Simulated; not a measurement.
# H2Cl2, PBE: a self-consistent calculation at fixed positions

Program: an electronic-structure code (development build), plane waves with its own PAW datasets. The cell is strained, with displaced atoms. It was generated, and needn't be a real material.

## Input

Lengths are in Å, energies in eV and positions fractional. Keys for the starting density, mixing and convergence are left out.

```yaml
crystal:
  lattice:
    - [-2.557619, 0.009774, 2.957762]
    - [0.010115, -5.420862, -0.009257]
    - [2.547693, 0.000261, 2.949152]
  atoms:
    - { symbol: H, position: [0.904921, 0.851181, 0.048173] }
    - { symbol: H, position: [0.087608, 0.321028, 0.955921] }
    - { symbol: Cl, position: [0.738988, 0.981114, 0.281542] }
    - { symbol: Cl, position: [0.251988, 0.51807, 0.776986] }
kpoints:
  mp_grid: { grid: [5, 4, 5], shift: [0.0, 0.5, 0.5] }
magnetization:
  spin_polarized: false
scf:
  occupations: { method: fermi_dirac, width: 0.0165 }
  lower_state_search: "off"
hamiltonian:
  pseudopotentials: { kind: paw }
  xc: pbe
basis:
  ecutwfc: 420
```

## Result

- Free energy: -2192.5682 eV per cell, -548.1420 eV per atom (its zero depends on the PAW datasets)
- Energy extrapolated to zero smearing: -2192.5682 eV per cell
- Valence electrons: 16
- k-points at the start of the run: 50
- Spin: not polarised

Electrons near each atom are the smooth valence density's integral over a sphere (radii in Å: H 0.66, Cl 1.28). The spheres may overlap, only waves up to 11 Å⁻¹ are summed, and the values aren't ionic charges.

| Atom | Electrons |
|---|---|
| H 1 | 0.80 |
| H 2 | 0.66 |
| Cl 3 | 6.37 |
| Cl 4 | 6.26 |

Long-wave Fourier components of the smooth valence density, as its integral over the cell times exp(-iG·r), in electrons:

| h k l | d, Å | Re | Im |
|---|---|---|---|
| 0 1 0 | 5.421 | 0.07 | 1.24 |
| 1 0 0 | 3.869 | 0.75 | 0.04 |
| 0 0 1 | 3.856 | 1.15 | -0.07 |
| 1 -1 0 | 3.157 | 0.46 | 7.79 |
| 0 1 1 | 3.143 | -0.89 | -7.53 |
| 1 1 0 | 3.142 | -0.70 | 7.63 |
| 0 1 -1 | 3.141 | -1.59 | 7.41 |
| 1 0 1 | 2.953 | 7.57 | -1.00 |
| 0 2 0 | 2.710 | 5.44 | 1.00 |
| 1 -1 1 | 2.597 | 0.19 | -0.27 |
| 1 1 1 | 2.590 | 0.00 | 0.87 |
| 1 0 -1 | 2.553 | -4.72 | -1.09 |
| 1 -1 -1 | 2.313 | 0.34 | 0.71 |
| 1 1 -1 | 2.306 | -0.32 | -0.24 |

This state isn't known to be the ground state.
